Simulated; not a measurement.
# Zn2AgAu, LDA with spin-orbit coupling: a self-consistent calculation at fixed positions

Program: an electronic-structure code (development build), plane waves with its own PAW datasets. The cell matches entry 2310025 of the Crystallography Open Database, at 1.020 times its volume per atom.

## Input

Lengths are in Å, energies in eV and positions fractional. Keys for the starting density, mixing and convergence are left out.

```yaml
crystal:
  lattice:
    - [0.0, 3.168919, 3.168919]
    - [3.168919, 0.0, 3.168919]
    - [3.168919, 3.168919, 0.0]
  atoms:
    - { symbol: Zn, position: [0.25, 0.25, 0.25] }
    - { symbol: Zn, position: [0.75, 0.75, 0.75] }
    - { symbol: Ag, position: [0.0, 0.0, 0.0] }
    - { symbol: Au, position: [0.5, 0.5, 0.5] }
kpoints:
  mp_grid: { grid: [5, 5, 5], shift: [0.0, 0.0, 0.0] }
magnetization:
  noncollinear: true
  spin_orbit: true
scf:
  occupations: { method: fermi_dirac }
hamiltonian:
  pseudopotentials: { kind: paw_fr }
  xc: lda
basis:
  ecutwfc: 420
```

## Result

- Free energy: -26854.6216 eV per cell, -6713.6554 eV per atom (its zero depends on the PAW datasets)
- Energy extrapolated to zero smearing: -26854.6037 eV per cell
- Valence electrons: 62
- k-points at the start of the run: 10
- Spin: spinor wavefunctions, with every site's spin moment under 0.01 μB

Electrons near each atom are the smooth valence density's integral over a sphere (radii in Å: Zn 1.40, Ag 1.40, Au 1.40). The spheres may overlap, only waves up to 11 Å⁻¹ are summed, and the values aren't ionic charges.

| Atom | Electrons |
|---|---|
| Zn 1 | 11.35 |
| Zn 2 | 11.35 |
| Ag 3 | 18.15 |
| Au 4 | 17.90 |

Long-wave Fourier components of the smooth valence density, as its integral over the cell times exp(-iG·r), in electrons:

| h k l | d, Å | Re | Im |
|---|---|---|---|
| 0 0 1 | 3.659 | 0.69 | 0.00 |
| 0 1 0 | 3.659 | 0.69 | 0.00 |
| 1 0 0 | 3.659 | 0.69 | 0.00 |
| 1 1 1 | 3.659 | 0.69 | 0.00 |
| 0 1 1 | 3.169 | 8.00 | 0.00 |
| 1 0 1 | 3.169 | 8.00 | 0.00 |
| 1 1 0 | 3.169 | 8.00 | 0.00 |
| 1 2 1 | 2.241 | 31.8 | 0.00 |
| 2 1 1 | 2.241 | 31.8 | 0.00 |
| 0 1 -1 | 2.241 | 31.8 | 0.00 |
| 1 0 -1 | 2.241 | 31.8 | 0.00 |
| 1 1 2 | 2.241 | 31.8 | 0.00 |
| 1 -1 0 | 2.241 | 31.8 | 0.00 |
| 0 1 2 | 1.911 | 1.35 | 0.00 |

This state isn't known to be the ground state.
